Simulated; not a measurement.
# Hg2Cs4S4, LC-ωPBE: a self-consistent calculation at fixed positions

Program: an electronic-structure code (development build), plane waves with its own PAW datasets. The cell is a known structure type with other elements put in, then strained and with its atoms displaced. It was generated, and needn't be a real material.

## Input

Lengths are in Å, energies in eV and positions fractional. Keys for the starting density, mixing and convergence are left out.

```yaml
crystal:
  lattice:
    - [7.649056, -0.104954, 0.002811]
    - [-0.132462, 10.239264, -0.146354]
    - [0.001618, -0.066746, 4.744968]
  atoms:
    - { symbol: Hg, position: [0.4973, 0.498209, 0.017456] }
    - { symbol: Hg, position: [0.000786, 0.989203, 0.015241] }
    - { symbol: Cs, position: [0.397653, 0.841383, 0.502842] }
    - { symbol: Cs, position: [0.602852, 0.173754, 0.504081] }
    - { symbol: Cs, position: [0.901999, 0.667309, 0.508596] }
    - { symbol: Cs, position: [0.101484, 0.329129, 0.504194] }
    - { symbol: S, position: [0.224182, 0.598393, 0.000128] }
    - { symbol: S, position: [0.769857, 0.400184, 0.000904] }
    - { symbol: S, position: [0.715007, 0.895534, 0.985569] }
    - { symbol: S, position: [0.28163, 0.094737, 0.976339] }
kpoints:
  mp_grid: { grid: [2, 1, 3], shift: [0, 0, 0] }
magnetization:
  spin_polarized: false
scf:
  occupations: { method: fermi_dirac, width: 0.0577 }
hamiltonian:
  pseudopotentials: { kind: paw }
  xc: lc_wpbe
basis:
  ecutwfc: 420
```

## Result

The hybrid ran on the mesh above. Its free energy and density were then corrected to a 3×2×4 mesh, by adding the change that a PBE run showed between the two meshes.

- Free energy: -53903.8687 eV per cell, -5390.3869 eV per atom (its zero depends on the PAW datasets)
- Valence electrons: 100
- k-points at the start of the run: 4
- Spin: not polarised

Electrons near each atom are the smooth valence density's integral over a sphere (radii in Å: Hg 1.40, Cs 1.40, S 1.32). The spheres may overlap, only waves up to 11 Å⁻¹ are summed, and the values aren't ionic charges.

| Atom | Electrons |
|---|---|
| Hg 1 | 18.66 |
| Hg 2 | 18.62 |
| Cs 3 | 6.70 |
| Cs 4 | 6.70 |
| Cs 5 | 6.69 |
| Cs 6 | 6.69 |
| S 7 | 5.33 |
| S 8 | 5.35 |
| S 9 | 5.32 |
| S 10 | 5.31 |

Long-wave Fourier components of the smooth valence density, as its integral over the cell times exp(-iG·r), in electrons:

| h k l | d, Å | Re | Im |
|---|---|---|---|
| 0 1 0 | 10.233 | 0.17 | 0.87 |
| 1 0 0 | 7.647 | -0.58 | -0.52 |
| 1 -1 0 | 6.205 | 21.3 | -1.97 |
| 1 1 0 | 6.049 | 21.5 | 1.30 |
| 0 2 0 | 5.117 | 27.3 | 3.25 |
| 0 0 1 | 4.744 | 28.3 | -1.61 |
| 0 1 -1 | 4.351 | -0.37 | 0.38 |
| 1 -2 0 | 4.306 | 5.09 | -2.19 |
| 0 1 1 | 4.258 | -0.15 | 2.30 |
| 1 2 0 | 4.201 | -6.21 | -0.28 |
| 1 0 1 | 4.031 | -0.46 | -0.04 |
| 1 0 -1 | 4.031 | -0.69 | -0.39 |
| 2 0 0 | 3.824 | 19.9 | -0.14 |
| 1 -1 1 | 3.800 | 34.2 | -3.43 |

This state isn't known to be the ground state.
